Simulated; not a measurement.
# GaHGeK, CAM-B3LYP: a self-consistent calculation at fixed positions

Program: an electronic-structure code (development build), plane waves with its own PAW datasets. The cell is a known structure type with other elements put in, then strained and with its atoms displaced. It was generated, and needn't be a real material.

## Input

Lengths are in Å, energies in eV and positions fractional. Keys for the starting density, mixing and convergence are left out.

```yaml
crystal:
  lattice:
    - [2.122433, 3.678415, 0.004618]
    - [-2.137158, 3.686916, -0.008308]
    - [0.014946, -0.002463, 4.899871]
  atoms:
    - { symbol: Ga, position: [0.699423, 0.693745, 0.535347] }
    - { symbol: H, position: [0.667668, 0.695961, 0.927801] }
    - { symbol: Ge, position: [0.328284, 0.334713, 0.445741] }
    - { symbol: K, position: [0.976099, 0.988386, 0.003162] }
kpoints:
  mp_grid: { grid: [3, 3, 2], shift: [0, 0, 0] }
magnetization:
  spin_polarized: false
scf:
  occupations: { method: fermi_dirac }
hamiltonian:
  pseudopotentials: { kind: paw }
  xc: cam_b3lyp
basis:
  ecutwfc: 420
```

## Result

The hybrid ran on the mesh above. Its free energy and density were then corrected to a 5×5×4 mesh, by adding the change that a BLYP run showed between the two meshes.

- Free energy: -9659.4559 eV per cell, -2414.8640 eV per atom (its zero depends on the PAW datasets)
- Valence electrons: 37
- k-points at the start of the run: 10
- Spin: not polarised

Electrons near each atom are the smooth valence density's integral over a sphere (radii in Å: Ga 1.40, H 0.66, Ge 1.40, K 1.40). The spheres may overlap, only waves up to 11 Å⁻¹ are summed, and the values aren't ionic charges.

| Atom | Electrons |
|---|---|
| Ga 1 | 12.14 |
| H 2 | 0.64 |
| Ge 3 | 13.01 |
| K 4 | 7.93 |

Long-wave Fourier components of the smooth valence density, as its integral over the cell times exp(-iG·r), in electrons:

| h k l | d, Å | Re | Im |
|---|---|---|---|
| 0 0 1 | 4.900 | -14.3 | -1.29 |
| 0 1 0 | 3.694 | -3.34 | 1.35 |
| 1 1 0 | 3.683 | -8.24 | 3.64 |
| 1 0 0 | 3.681 | -2.82 | 1.64 |
| 0 1 -1 | 2.958 | 17.3 | -0.23 |
| 1 0 1 | 2.950 | 6.58 | 1.60 |
| 1 1 -1 | 2.945 | 11.7 | -1.43 |
| 1 1 1 | 2.942 | 20.2 | -1.92 |
| 0 1 1 | 2.941 | 7.37 | 1.28 |
| 1 0 -1 | 2.936 | 16.5 | 0.27 |
| 0 0 2 | 2.450 | 18.4 | 2.37 |
| 1 2 0 | 2.131 | 17.4 | -2.90 |
| 1 -1 0 | 2.130 | 18.5 | 0.39 |
| 2 1 0 | 2.123 | 17.2 | -2.48 |

This state isn't known to be the ground state.
